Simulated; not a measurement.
# Tm2Te2, LDA +U: a self-consistent calculation at fixed positions

Program: an electronic-structure code (development build), plane waves with its own PAW datasets. The cell is a known structure type with other elements put in, at an estimated volume. It was generated, and needn't be a real material.

## Input

Lengths are in Å, energies in eV and positions fractional. Keys for the starting density, mixing and convergence are left out.

```yaml
crystal:
  lattice:
    - [6.28629361, 3.1431468, 3.1431468]
    - [3.1431468, 6.28629361, 3.1431468]
    - [3.1431468, 3.1431468, 6.28629361]
  atoms:
    - { symbol: Tm, position: [0.0, 0.0, 0.0], spin: 1.0 }
    - { symbol: Tm, position: [0.5, 0.5, 0.5], spin: -1.0 }
    - { symbol: Te, position: [0.25, 0.25, 0.25] }
    - { symbol: Te, position: [0.75, 0.75, 0.75] }
kpoints:
  mp_grid: { grid: [5, 5, 5], shift: [0.5, 0.5, 0.5] }
magnetization:
  spin_polarized: true
scf:
  occupations: { method: fermi_dirac }
hamiltonian:
  pseudopotentials: { kind: paw }
  xc: lda
  hubbard:
    projectors: all-electron-ortho-atomic
    sites: [{ species: Tm, l: f, u_eff: 6.65 }]
basis:
  ecutwfc: 420
```

## Result

- Free energy: -39024.1058 eV per cell, -9756.0265 eV per atom (its zero depends on the PAW datasets)
- Energy extrapolated to zero smearing: -39024.1053 eV per cell
- Valence electrons: 78
- k-points at the start of the run: 63 (the crystal's symmetry wasn't imposed)
- Spin: collinear
- Total spin moment of the cell: about 0.0 μB

Electrons near each atom are the smooth valence density's integral over a sphere (radii in Å: Tm 1.40, Te 1.40). The spheres may overlap, only waves up to 11 Å⁻¹ are summed, and the values aren't ionic charges. The spin moments are the program's own, from other spheres that don't overlap.

| Atom | Electrons | Spin moment, μB |
|---|---|---|
| Tm 1 | 20.94 | 1.01 |
| Tm 2 | 20.94 | -1.01 |
| Te 3 | 14.37 | 0.00 |
| Te 4 | 14.37 | 0.00 |

Long-wave Fourier components of the smooth valence density, as its integral over the cell times exp(-iG·r), in electrons:

| h k l | d, Å | Re | Im |
|---|---|---|---|
| 0 1 1 | 3.629 | 13.0 | 0.00 |
| 1 0 1 | 3.629 | 13.0 | 0.00 |
| 1 1 0 | 3.629 | 13.0 | 0.00 |
| 2 2 2 | 3.629 | 13.0 | 0.00 |
| 1 2 1 | 3.143 | 52.2 | 0.00 |
| 2 1 1 | 3.143 | 52.2 | 0.00 |
| 1 1 2 | 3.143 | 52.2 | 0.00 |
| 0 1 -1 | 2.223 | 39.6 | 0.00 |
| 1 0 -1 | 2.223 | 39.6 | 0.00 |
| 1 -1 0 | 2.223 | 39.6 | 0.00 |
| 2 3 3 | 2.223 | 39.6 | 0.00 |
| 3 3 2 | 2.223 | 39.5 | 0.00 |
| 3 2 3 | 2.223 | 39.6 | 0.00 |
| 0 2 0 | 1.895 | 11.3 | 0.00 |

This state isn't known to be the ground state. An open f shell has many self-consistent states, and a run often ends in a higher one.
